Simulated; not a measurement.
# Ti2Fe4O8, PBE +U: a self-consistent calculation at fixed positions

Program: an electronic-structure code (development build), plane waves with its own PAW datasets. The cell matches entry 9005222 of the Crystallography Open Database, at 1.041 times its volume per atom.

## Input

Lengths are in Å, energies in eV and positions fractional. Keys for the starting density, mixing and convergence are left out.

```yaml
crystal:
  lattice:
    - [0.0, 4.32997466, 4.32997466]
    - [4.32997466, 0.0, 4.32997466]
    - [4.32997466, 4.32997466, 0.0]
  atoms:
    - { symbol: Ti, position: [0.125, 0.125, 0.125], spin: -1.0 }
    - { symbol: Ti, position: [0.875, 0.875, 0.875], spin: -1.0 }
    - { symbol: Fe, position: [0.5, 0.5, 0.5], spin: 4.0 }
    - { symbol: Fe, position: [0.0, 0.5, 0.5], spin: 4.0 }
    - { symbol: Fe, position: [0.5, 0.5, 0.0], spin: 4.0 }
    - { symbol: Fe, position: [0.5, 0.0, 0.5], spin: 4.0 }
    - { symbol: O, position: [0.2602, 0.2602, 0.2602] }
    - { symbol: O, position: [0.2806, 0.7398, 0.7398] }
    - { symbol: O, position: [0.2602, 0.2602, 0.7194] }
    - { symbol: O, position: [0.7398, 0.2806, 0.7398] }
    - { symbol: O, position: [0.7194, 0.2602, 0.2602] }
    - { symbol: O, position: [0.7398, 0.7398, 0.7398] }
    - { symbol: O, position: [0.2602, 0.7194, 0.2602] }
    - { symbol: O, position: [0.7398, 0.7398, 0.2806] }
kpoints:
  mp_grid: { grid: [4, 4, 4], shift: [0.0, 0.0, 0.0] }
magnetization:
  spin_polarized: true
scf:
  occupations: { method: fermi_dirac, width: 0.02 }
hamiltonian:
  pseudopotentials: { kind: paw }
  xc: pbe
  hubbard:
    projectors: all-electron-ortho-atomic
    sites:
      - { species: Fe, l: d, u: 2.58, j: 0.96 }
      - { species: Ti, l: d, u: 4.19, j: 0.57 }
basis:
  ecutwfc: 420
```

## Result

- Free energy: -27456.1952 eV per cell, -1961.1568 eV per atom (its zero depends on the PAW datasets)
- Energy extrapolated to zero smearing: -27456.1918 eV per cell
- Valence electrons: 136
- k-points at the start of the run: 36 (the crystal's symmetry wasn't imposed)
- Spin: collinear
- Total spin moment of the cell: about 16.0 μB

Electrons near each atom are the smooth valence density's integral over a sphere (radii in Å: Ti 1.40, Fe 1.40, O 0.95). The spheres may overlap, only waves up to 11 Å⁻¹ are summed, and the values aren't ionic charges. The spin moments are the program's own, from other spheres that don't overlap.

| Atom | Electrons | Spin moment, μB |
|---|---|---|
| Ti 1 | 11.05 | -0.61 |
| Ti 2 | 11.05 | -0.61 |
| Fe 3 | 15.60 | 3.65 |
| Fe 4 | 15.59 | 3.68 |
| Fe 5 | 15.60 | 3.65 |
| Fe 6 | 15.59 | 3.68 |
| O 7 | 5.72 | 0.20 |
| O 8 | 5.73 | 0.20 |
| O 9 | 5.72 | 0.20 |
| O 10 | 5.73 | 0.21 |
| O 11 | 5.73 | 0.20 |
| O 12 | 5.72 | 0.20 |
| O 13 | 5.73 | 0.21 |
| O 14 | 5.72 | 0.20 |

Long-wave Fourier components of the smooth valence density, as its integral over the cell times exp(-iG·r), in electrons:

| h k l | d, Å | Re | Im |
|---|---|---|---|
| 0 0 1 | 5.000 | -18.2 | 0.00 |
| 0 1 0 | 5.000 | -18.2 | 0.00 |
| 1 0 0 | 5.000 | -18.2 | 0.00 |
| 1 1 1 | 5.000 | 18.2 | 0.00 |
| 0 1 -1 | 3.062 | 15.2 | 0.00 |
| 1 0 -1 | 3.062 | 15.0 | 0.00 |
| 1 1 2 | 3.062 | -15.1 | 0.00 |
| 1 2 1 | 3.062 | -15.0 | 0.00 |
| 1 -1 0 | 3.062 | 15.2 | 0.00 |
| 2 1 1 | 3.062 | -15.2 | 0.00 |
| 0 1 2 | 2.611 | -28.9 | 0.00 |
| 0 2 1 | 2.611 | -28.8 | 0.00 |
| 1 0 2 | 2.611 | -29.0 | 0.00 |
| 1 1 -1 | 2.611 | 28.8 | 0.00 |

This state isn't known to be the ground state.
